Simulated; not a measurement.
# Sr4Au4In2, a composed functional: a self-consistent calculation at fixed positions

Program: an electronic-structure code (development build), plane waves with its own PAW datasets. The cell is a known structure type with other elements put in, then strained and with its atoms displaced. It was generated, and needn't be a real material.

## Input

Lengths are in Å, energies in eV and positions fractional. Keys for the starting density, mixing and convergence are left out.

```yaml
crystal:
  lattice:
    - [-0.176523, 6.061427, 0.211979]
    - [5.326049, -3.184085, -0.037764]
    - [1.857213, -0.340928, -8.259997]
  atoms:
    - { symbol: Sr, position: [0.478788, 0.708607, 0.649098] }
    - { symbol: Sr, position: [0.769589, 0.295173, 0.855999] }
    - { symbol: Sr, position: [0.513909, 0.307876, 0.34654] }
    - { symbol: Sr, position: [0.204803, 0.700552, 0.167151] }
    - { symbol: Au, position: [0.279535, 0.26265, 0.989519] }
    - { symbol: Au, position: [0.02512, 0.743296, 0.492491] }
    - { symbol: Au, position: [0.730091, 0.726953, 0.000329] }
    - { symbol: Au, position: [0.983167, 0.254107, 0.492269] }
    - { symbol: In, position: [0.145812, 0.001388, 0.752267] }
    - { symbol: In, position: [0.867921, 0.980573, 0.250435] }
kpoints:
  mp_grid: { grid: [4, 4, 2], shift: [0.5, 0.5, 0.0] }
magnetization:
  spin_polarized: false
scf:
  occupations: { method: fermi_dirac }
  lower_state_search: "off"
hamiltonian:
  pseudopotentials: { kind: paw }
  xc: { exchange: r2scan, correlation: pbe }
basis:
  ecutwfc: 500
```

## Result

- Free energy: -78094.8286 eV per cell, -7809.4829 eV per atom (its zero depends on the PAW datasets)
- Energy extrapolated to zero smearing: -78094.7467 eV per cell
- Valence electrons: 142
- k-points at the start of the run: 16
- Spin: not polarised

Electrons near each atom are the smooth valence density's integral over a sphere (radii in Å: Sr 1.40, Au 1.40, In 1.40). The spheres may overlap, only waves up to 11 Å⁻¹ are summed, and the values aren't ionic charges.

| Atom | Electrons |
|---|---|
| Sr 1 | 8.05 |
| Sr 2 | 8.03 |
| Sr 3 | 8.06 |
| Sr 4 | 8.05 |
| Au 5 | 17.95 |
| Au 6 | 17.96 |
| Au 7 | 17.95 |
| Au 8 | 17.92 |
| In 9 | 11.57 |
| In 10 | 11.60 |

Long-wave Fourier components of the smooth valence density, as its integral over the cell times exp(-iG·r), in electrons:

| h k l | d, Å | Re | Im |
|---|---|---|---|
| 0 0 1 | 8.268 | -0.28 | -1.42 |
| 1 -1 0 | 5.303 | 30.0 | -4.11 |
| 0 1 0 | 5.122 | 7.72 | 1.25 |
| 1 0 0 | 5.111 | 28.9 | -1.38 |
| 1 -1 -1 | 4.848 | 22.3 | -2.70 |
| 0 1 1 | 4.816 | 0.51 | -0.22 |
| 1 0 1 | 4.432 | -18.9 | -1.21 |
| 1 0 -1 | 4.268 | -31.9 | 4.94 |
| 1 -1 1 | 4.159 | 30.8 | -3.35 |
| 0 0 2 | 4.134 | 30.4 | 5.58 |
| 0 1 -1 | 4.004 | -4.33 | -1.86 |
| 0 1 2 | 3.595 | 2.58 | -2.65 |
| 1 -1 -2 | 3.562 | 2.01 | -1.64 |
| 1 0 2 | 3.283 | 4.62 | 3.07 |

This state isn't known to be the ground state.
